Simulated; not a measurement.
# Ga3LaPd2, PBE: a self-consistent calculation at fixed positions

Program: an electronic-structure code (development build), plane waves with its own PAW datasets. The cell matches entry 1527127 of the Crystallography Open Database, at 1.024 times its volume per atom.

## Input

Lengths are in Å, energies in eV and positions fractional. Keys for the starting density, mixing and convergence are left out.

```yaml
crystal:
  lattice:
    - [5.488004, 0.0, 0.0]
    - [-2.744002, 4.752752, 0.0]
    - [0.0, 0.0, 4.310484]
  atoms:
    - { symbol: Ga, position: [0.5, 0.0, 0.5] }
    - { symbol: Ga, position: [0.5, 0.5, 0.5] }
    - { symbol: Ga, position: [0.0, 0.5, 0.5] }
    - { symbol: La, position: [0.0, 0.0, 0.0] }
    - { symbol: Pd, position: [0.3333, 0.6667, 0.0] }
    - { symbol: Pd, position: [0.6666, 0.3333, 0.0] }
kpoints:
  mp_grid: { grid: [4, 4, 4], shift: [0.0, 0.0, 0.0] }
magnetization:
  spin_polarized: false
scf:
  occupations: { method: fermi_dirac }
  lower_state_search: "off"
hamiltonian:
  pseudopotentials: { kind: paw }
  xc: pbe
basis:
  ecutwfc: 420
```

## Result

- Free energy: -31549.2603 eV per cell, -5258.2101 eV per atom (its zero depends on the PAW datasets)
- Energy extrapolated to zero smearing: -31549.1791 eV per cell
- Valence electrons: 86
- k-points at the start of the run: 21
- Spin: not polarised

Electrons near each atom are the smooth valence density's integral over a sphere (radii in Å: Ga 1.40, La 1.40, Pd 1.40). The spheres may overlap, only waves up to 11 Å⁻¹ are summed, and the values aren't ionic charges.

| Atom | Electrons |
|---|---|
| Ga 1 | 12.13 |
| Ga 2 | 12.13 |
| Ga 3 | 12.13 |
| La 4 | 8.15 |
| Pd 5 | 17.42 |
| Pd 6 | 17.42 |

Long-wave Fourier components of the smooth valence density, as its integral over the cell times exp(-iG·r), in electrons:

| h k l | d, Å | Re | Im |
|---|---|---|---|
| 0 1 0 | 4.753 | -19.0 | 0.00 |
| 1 0 0 | 4.753 | -19.0 | 0.00 |
| 1 -1 0 | 4.753 | -19.0 | 0.00 |
| 0 0 1 | 4.311 | 3.39 | 0.00 |
| 0 1 1 | 3.193 | 1.56 | 0.00 |
| 0 1 -1 | 3.193 | 1.56 | 0.00 |
| 1 0 1 | 3.193 | 1.55 | 0.00 |
| 1 0 -1 | 3.193 | 1.55 | 0.00 |
| 1 -1 1 | 3.193 | 1.55 | 0.00 |
| 1 -1 -1 | 3.193 | 1.55 | 0.00 |
| 1 1 0 | 2.744 | 16.2 | 0.01 |
| 1 -2 0 | 2.744 | 16.2 | 0.01 |
| 2 -1 0 | 2.744 | 16.2 | 0.01 |
| 0 2 0 | 2.376 | 16.7 | 0.00 |

This state isn't known to be the ground state.
